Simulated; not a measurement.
# Zr2Pd, r2SCAN: a self-consistent calculation at fixed positions

Program: an electronic-structure code (development build), plane waves with its own PAW datasets. The cell is strained, with displaced atoms. It was generated, and needn't be a real material.

## Input

Lengths are in Å, energies in eV and positions fractional. Keys for the starting density, mixing and convergence are left out.

```yaml
crystal:
  lattice:
    - [-0.000311, 3.315642, -0.001545]
    - [3.319981, -0.000311, 0.003376]
    - [1.654278, 1.660208, -5.463996]
  atoms:
    - { symbol: Zr, position: [0.407762, 0.342908, 0.3126] }
    - { symbol: Zr, position: [0.67607, 0.668916, 0.691875] }
    - { symbol: Pd, position: [0.9765, 0.011515, 0.002773] }
kpoints:
  mp_grid: { grid: [6, 6, 4], shift: [0.0, 0.0, 0.5] }
magnetization:
  spin_polarized: false
scf:
  occupations: { method: gaussian, width: 0.0513 }
  lower_state_search: "off"
hamiltonian:
  pseudopotentials: { kind: paw }
  xc: r2scan
basis:
  ecutwfc: 500
```

## Result

- Free energy: -15377.1420 eV per cell, -5125.7140 eV per atom (its zero depends on the PAW datasets)
- Energy extrapolated to zero smearing: -15377.1399 eV per cell
- Valence electrons: 42
- k-points at the start of the run: 72
- Spin: not polarised

Electrons near each atom are the smooth valence density's integral over a sphere (radii in Å: Zr 1.40, Pd 1.40). The spheres may overlap, only waves up to 11 Å⁻¹ are summed, and the values aren't ionic charges.

| Atom | Electrons |
|---|---|
| Zr 1 | 10.03 |
| Zr 2 | 10.01 |
| Pd 3 | 17.45 |

Long-wave Fourier components of the smooth valence density, as the integral over the cell of the density times exp(-iG·r), in electrons:

| h k l | d, Å | Re | Im |
|---|---|---|---|
| 0 0 1 | 5.465 | 8.60 | -0.17 |
| 0 1 0 | 3.179 | 5.68 | -0.65 |
| 0 1 1 | 3.175 | 4.65 | -0.71 |
| 1 0 1 | 3.174 | 6.73 | 3.14 |
| 1 0 0 | 3.172 | 4.03 | 3.99 |
| 0 0 2 | 2.732 | 3.25 | -0.17 |
| 0 1 -1 | 2.456 | 18.4 | -0.73 |
| 1 0 2 | 2.453 | 18.1 | -1.46 |
| 0 1 2 | 2.451 | 18.2 | -1.59 |
| 1 0 -1 | 2.451 | 17.6 | -0.47 |
| 1 -1 0 | 2.346 | 16.9 | 0.16 |
| 1 1 1 | 2.346 | 17.0 | -2.04 |
| 1 -1 1 | 2.158 | 4.34 | 2.56 |
| 1 1 0 | 2.156 | 6.18 | 1.24 |

This state isn't known to be the ground state.
